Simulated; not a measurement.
# KMn2As2O8, PBEsol +U: a self-consistent calculation at fixed positions

Program: an electronic-structure code (development build), plane waves with its own PAW datasets. The cell is a known structure type with other elements put in, at an estimated volume. It was generated, and needn't be a real material.

## Input

Lengths are in Å, energies in eV and positions fractional. Keys for the starting density, mixing and convergence are left out.

```yaml
crystal:
  lattice:
    - [5.03311829, 0.0, 0.0]
    - [-2.51655914, 4.35880917, 0.0]
    - [0.0, -2.90586979, 7.87117556]
  atoms:
    - { symbol: K, position: [0.0, 0.0, 0.0] }
    - { symbol: Mn, position: [0.17014, 0.34028, 0.51042] }
    - { symbol: Mn, position: [0.82986, 0.65972, 0.48958] }
    - { symbol: As, position: [0.42524, 0.85058, 0.27582] }
    - { symbol: As, position: [0.57476, 0.14942, 0.72418] }
    - { symbol: O, position: [0.35475, 0.7096, 0.06435] }
    - { symbol: O, position: [0.64525, 0.2904, 0.93565] }
    - { symbol: O, position: [0.13106, 0.56702, 0.34428] }
    - { symbol: O, position: [0.77726, 0.90832, 0.34428] }
    - { symbol: O, position: [0.43596, 0.21322, 0.34428] }
    - { symbol: O, position: [0.86894, 0.43298, 0.65572] }
    - { symbol: O, position: [0.22274, 0.09168, 0.65572] }
    - { symbol: O, position: [0.56404, 0.78678, 0.65572] }
kpoints:
  mp_grid: { grid: [4, 5, 3], shift: [0.0, 0.5, 0.0] }
magnetization:
  spin_polarized: false
scf:
  occupations: { method: gaussian, width: 0.0827 }
  lower_state_search: "off"
hamiltonian:
  pseudopotentials: { kind: paw }
  xc: pbesol
  hubbard:
    projectors: all-electron-ortho-atomic
    sites: [{ species: Mn, l: d, u_eff: 5.93 }]
basis:
  ecutwfc: 420
```

## Result

- Free energy: -23353.4763 eV per cell, -1796.4213 eV per atom (its zero depends on the PAW datasets)
- Energy extrapolated to zero smearing: -23353.4555 eV per cell
- Valence electrons: 117
- k-points at the start of the run: 31
- Spin: not polarised

Electrons near each atom are the smooth valence density's integral over a sphere (radii in Å: K 1.40, Mn 1.40, As 1.40, O 0.95). The spheres may overlap, only waves up to 11 Å⁻¹ are summed, and the values aren't ionic charges.

| Atom | Electrons |
|---|---|
| K 1 | 7.81 |
| Mn 2 | 14.49 |
| Mn 3 | 14.49 |
| As 4 | 16.66 |
| As 5 | 16.66 |
| O 6 | 5.69 |
| O 7 | 5.69 |
| O 8 | 5.76 |
| O 9 | 5.75 |
| O 10 | 5.76 |
| O 11 | 5.76 |
| O 12 | 5.75 |
| O 13 | 5.76 |

Eigenvalues of the Hubbard occupation matrices (for one spin):

- Mn 2 3d: 0.17 0.17 0.35 0.99 0.99
- Mn 3 3d: 0.17 0.17 0.35 0.99 0.99

Long-wave Fourier components of the smooth valence density, as its integral over the cell times exp(-iG·r), in electrons:

| h k l | d, Å | Re | Im |
|---|---|---|---|
| 0 0 1 | 7.871 | -32.7 | 0.00 |
| 0 1 -1 | 4.286 | -9.98 | 0.00 |
| 1 0 0 | 4.286 | -9.98 | 0.00 |
| 1 -1 0 | 4.286 | -10.0 | 0.00 |
| 0 1 0 | 4.089 | 6.05 | 0.00 |
| 1 0 -1 | 4.089 | 6.05 | 0.00 |
| 1 -1 1 | 4.089 | 6.03 | 0.00 |
| 0 0 2 | 3.936 | 3.81 | 0.00 |
| 1 0 1 | 3.506 | -19.5 | 0.00 |
| 1 -1 -1 | 3.506 | -19.5 | 0.00 |
| 0 1 -2 | 3.506 | -19.5 | 0.00 |
| 0 1 1 | 3.203 | 32.6 | 0.00 |
| 1 0 -2 | 3.203 | 32.6 | 0.00 |
| 1 -1 2 | 3.203 | 32.6 | 0.00 |

This state isn't known to be the ground state.
